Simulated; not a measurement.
# PRh2, ωPBEh: a self-consistent calculation at fixed positions

Program: an electronic-structure code (development build), plane waves with its own PAW datasets. The cell is strained, with displaced atoms. It was generated, and needn't be a real material.

## Input

Lengths are in Å, energies in eV and positions fractional. Keys for the starting density, mixing and convergence are left out.

```yaml
crystal:
  lattice:
    - [0.042355, 2.753978, 2.704697]
    - [2.857278, 0.000646, 2.746406]
    - [2.83808, 2.776487, 0.019845]
  atoms:
    - { symbol: P, position: [0.989323, 0.934264, 0.080593] }
    - { symbol: Rh, position: [0.248952, 0.289102, 0.206282], spin: 1.0 }
    - { symbol: Rh, position: [0.736164, 0.711834, 0.696889], spin: 1.0 }
kpoints:
  mp_grid: { grid: [3, 3, 3], shift: [0, 0, 0] }
magnetization:
  spin_polarized: true
scf:
  occupations: { method: cold, width: 0.2503 }
hamiltonian:
  pseudopotentials: { kind: paw }
  xc: wpbeh
basis:
  ecutwfc: 420
```

## Result

The hybrid ran on the mesh above. Its free energy and density were then corrected to a 6×6×6 mesh, by adding the change that a PBE run showed between the two meshes.

- Free energy: -13562.6240 eV per cell, -4520.8747 eV per atom (its zero depends on the PAW datasets)
- Valence electrons: 39
- k-points at the start of the run: 14
- Spin: collinear
- Total spin moment of the cell: about 0.0 μB

Electrons near each atom are the smooth valence density's integral over a sphere (radii in Å: P 1.39, Rh 1.40). The spheres may overlap, only waves up to 11 Å⁻¹ are summed, and the values aren't ionic charges. The spin moments are the program's own, from other spheres that don't overlap.

| Atom | Electrons | Spin moment, μB |
|---|---|---|
| P 1 | 6.12 | 0.00 |
| Rh 2 | 16.78 | 0.02 |
| Rh 3 | 16.90 | 0.02 |

Long-wave Fourier components of the smooth valence density, as the integral over the cell of the density times exp(-iG·r), in electrons:

| h k l | d, Å | Re | Im |
|---|---|---|---|
| 0 1 0 | 3.220 | -3.68 | 0.84 |
| 1 1 1 | 3.220 | 8.57 | 2.35 |
| 0 0 1 | 3.189 | 0.98 | -1.15 |
| 1 0 0 | 3.155 | 1.03 | 0.09 |
| 0 1 1 | 2.826 | -17.2 | -6.00 |
| 1 0 1 | 2.765 | -17.4 | -7.58 |
| 1 1 0 | 2.715 | -17.6 | -0.07 |
| 1 1 2 | 1.985 | 10.1 | 7.38 |
| 1 2 1 | 1.980 | 10.8 | 3.87 |
| 1 -1 0 | 1.968 | 12.9 | 0.54 |
| 0 1 -1 | 1.945 | 11.9 | -3.60 |
| 1 0 -1 | 1.936 | 12.4 | -3.10 |
| 2 1 1 | 1.929 | 11.1 | 4.53 |
| 1 2 2 | 1.708 | -4.55 | -3.45 |

This state isn't known to be the ground state. The atoms' spin moments are those before the correction to the finer mesh.
